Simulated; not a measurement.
# Sn, r2SCAN: a self-consistent calculation at fixed positions

Program: an electronic-structure code (development build), plane waves with its own PAW datasets. The system is an isolated atom, molecule or cluster in a periodic box.

## Input

Lengths are in Å, energies in eV and positions fractional. Keys for the starting density, mixing and convergence are left out.

```yaml
crystal:
  lattice:
    - [10.394702, 0.0, 0.0]
    - [0.0, 10.904999, 0.0]
    - [0.0, 0.0, 10.722108]
  atoms:
    - { symbol: Sn, position: [0.5, 0.5, 0.5], spin: 2.0 }
kpoints:
  mp_grid: { grid: [1, 1, 1], shift: [0.0, 0.0, 0.0] }
magnetization:
  spin_polarized: true
scf:
  occupations: { method: fermi_dirac, width: 0.0547 }
hamiltonian:
  pseudopotentials: { kind: paw }
  xc: r2scan
basis:
  ecutwfc: 500
```

## Result

- Free energy: -6035.3814 eV per cell, -6035.3814 eV per atom (its zero depends on the PAW datasets)
- Energy extrapolated to zero smearing: -6035.3766 eV per cell
- Valence electrons: 14
- k-points at the start of the run: 1 (the crystal's symmetry wasn't imposed)
- Spin: collinear
- Total spin moment of the cell: about 2.0 μB

Electrons near each atom are the smooth valence density's integral over a sphere (radii in Å: Sn 1.40). The spheres may overlap, only waves up to 11 Å⁻¹ are summed, and the values aren't ionic charges. The spin moments are the program's own, from other spheres that don't overlap.

| Atom | Electrons | Spin moment, μB |
|---|---|---|
| Sn 1 | 11.97 | 2.00 |

Long-wave Fourier components of the smooth valence density, as its integral over the cell times exp(-iG·r), in electrons:

| h k l | d, Å | Re | Im |
|---|---|---|---|
| 0 1 0 | 10.905 | -13.3 | 0.00 |
| 0 0 1 | 10.722 | -13.2 | 0.00 |
| 1 0 0 | 10.395 | -13.2 | 0.00 |
| 0 1 1 | 7.646 | 12.7 | 0.00 |
| 0 1 -1 | 7.646 | 12.5 | 0.00 |
| 1 1 0 | 7.524 | 12.4 | 0.00 |
| 1 -1 0 | 7.524 | 12.7 | 0.00 |
| 1 0 1 | 7.463 | 12.4 | 0.00 |
| 1 0 -1 | 7.463 | 12.6 | 0.00 |
| 1 1 1 | 6.159 | -11.8 | 0.00 |
| 1 1 -1 | 6.159 | -11.8 | 0.00 |
| 1 -1 1 | 6.159 | -11.8 | 0.00 |
| 1 -1 -1 | 6.159 | -12.2 | 0.00 |
| 0 2 0 | 5.452 | 11.4 | 0.00 |

This state isn't known to be the ground state.
